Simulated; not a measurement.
# F6PdZn, a composed functional: a self-consistent calculation at fixed positions

Program: an electronic-structure code (development build), plane waves with its own PAW datasets. The cell matches entry 1537400 of the Crystallography Open Database, at 1.018 times its volume per atom.

## Input

Lengths are in Å, energies in eV and positions fractional. Keys for the starting density, mixing and convergence are left out.

```yaml
crystal:
  lattice:
    - [2.489424, 4.311803, 0.0]
    - [-2.489424, 4.311803, 0.0]
    - [0.0, -2.874535, 4.589924]
  atoms:
    - { symbol: F, position: [0.244, 0.624, 0.775] }
    - { symbol: F, position: [0.907, 0.244, 0.775] }
    - { symbol: F, position: [0.624, 0.907, 0.775] }
    - { symbol: F, position: [0.756, 0.376, 0.225] }
    - { symbol: F, position: [0.093, 0.756, 0.225] }
    - { symbol: F, position: [0.376, 0.093, 0.225] }
    - { symbol: Pd, position: [0.0, 0.0, 0.0] }
    - { symbol: Zn, position: [0.5, 0.5, 0.5] }
kpoints:
  mp_grid: { grid: [3, 3, 2], shift: [0, 0, 0] }
magnetization:
  spin_polarized: false
scf:
  occupations: { method: fermi_dirac }
hamiltonian:
  pseudopotentials: { kind: paw }
  xc: { exchange: pbesol, correlation: pbesol, exx: { coeff: 0.187 } }
total_charge: -1
basis:
  ecutwfc: 420
```

## Result

The hybrid ran on the mesh above. Its free energy and density were then corrected to a 5×5×4 mesh, by adding the change that a PBEsol run showed between the two meshes.

- Free energy: -15013.6346 eV per cell, -1876.7043 eV per atom (its zero depends on the PAW datasets)
- Valence electrons: 73
- k-points at the start of the run: 10
- Spin: not polarised

Electrons near each atom are the smooth valence density's integral over a sphere (radii in Å: F 0.96, Pd 1.40, Zn 1.40). The spheres may overlap, only waves up to 11 Å⁻¹ are summed, and the values aren't ionic charges.

| Atom | Electrons |
|---|---|
| F 1 | 6.81 |
| F 2 | 6.81 |
| F 3 | 6.81 |
| F 4 | 6.81 |
| F 5 | 6.81 |
| F 6 | 6.81 |
| Pd 7 | 18.94 |
| Zn 8 | 11.35 |

Long-wave Fourier components of the smooth valence density, as its integral over the cell times exp(-iG·r), in electrons:

| h k l | d, Å | Re | Im |
|---|---|---|---|
| 0 0 1 | 4.590 | 10.5 | 0.00 |
| 0 1 0 | 4.115 | 6.19 | 0.00 |
| 1 0 0 | 4.115 | 6.20 | 0.00 |
| 1 1 -1 | 4.115 | 6.20 | 0.00 |
| 0 1 -1 | 3.654 | 25.3 | 0.00 |
| 1 0 -1 | 3.654 | 25.3 | 0.00 |
| 1 1 0 | 3.654 | 25.3 | 0.00 |
| 0 1 1 | 2.690 | 16.0 | 0.00 |
| 1 0 1 | 2.690 | 16.0 | 0.00 |
| 1 1 -2 | 2.690 | 16.0 | 0.00 |
| 1 2 -1 | 2.489 | 3.14 | 0.00 |
| 1 -1 0 | 2.489 | 3.14 | 0.00 |
| 2 1 -1 | 2.489 | 3.14 | 0.00 |
| 0 1 -2 | 2.321 | 1.05 | 0.00 |

This state isn't known to be the ground state.
